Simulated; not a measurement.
# Li, a composed functional: a self-consistent calculation at fixed positions

Program: an electronic-structure code (development build), plane waves with its own PAW datasets. The system is an isolated atom, molecule or cluster in a periodic box.

## Input

Lengths are in Å, energies in eV and positions fractional. Keys for the starting density, mixing and convergence are left out.

```yaml
crystal:
  lattice:
    - [8.774312, 0.0, 0.0]
    - [0.0, 9.241121, 0.0]
    - [0.0, 0.0, 9.253894]
  atoms:
    - { symbol: Li, position: [0.729708, 0.605815, 0.140238] }
kpoints:
  mp_grid: { grid: [1, 1, 1], shift: [0.0, 0.0, 0.0] }
magnetization:
  spin_polarized: false
scf:
  occupations: { method: fermi_dirac }
  lower_state_search: "off"
hamiltonian:
  pseudopotentials: { kind: paw }
  xc: { exchange: r2scan, correlation: pbesol }
basis:
  ecutwfc: 500
```

## Result

- Free energy: -203.7897 eV per cell, -203.7897 eV per atom (its zero depends on the PAW datasets)
- Energy extrapolated to zero smearing: -203.7204 eV per cell
- Valence electrons: 3
- k-points at the start of the run: 1
- Spin: not polarised

Electrons near each atom are the smooth valence density's integral over a sphere (radii in Å: Li 1.40). The spheres may overlap, only waves up to 11 Å⁻¹ are summed, and the values aren't ionic charges.

| Atom | Electrons |
|---|---|
| Li 1 | 2.16 |

Long-wave Fourier components of the smooth valence density, as its integral over the cell times exp(-iG·r), in electrons:

| h k l | d, Å | Re | Im |
|---|---|---|---|
| 0 0 1 | 9.254 | 1.66 | -2.02 |
| 0 1 0 | 9.241 | -2.06 | 1.61 |
| 1 0 0 | 8.774 | -0.33 | 2.54 |
| 0 1 1 | 6.539 | -0.06 | 2.36 |
| 0 1 -1 | 6.539 | -2.31 | -0.51 |
| 1 0 1 | 6.367 | 1.60 | 1.70 |
| 1 0 -1 | 6.367 | -1.97 | 1.24 |
| 1 1 0 | 6.363 | -1.19 | -2.00 |
| 1 -1 0 | 6.363 | 1.66 | -1.64 |
| 1 1 1 | 5.243 | -2.15 | -0.33 |
| 1 1 -1 | 5.243 | 0.73 | -2.04 |
| 1 -1 1 | 5.243 | -0.19 | -2.16 |
| 1 -1 -1 | 5.243 | 2.16 | 0.22 |
| 0 0 2 | 4.627 | -0.40 | -2.05 |

This state isn't known to be the ground state.
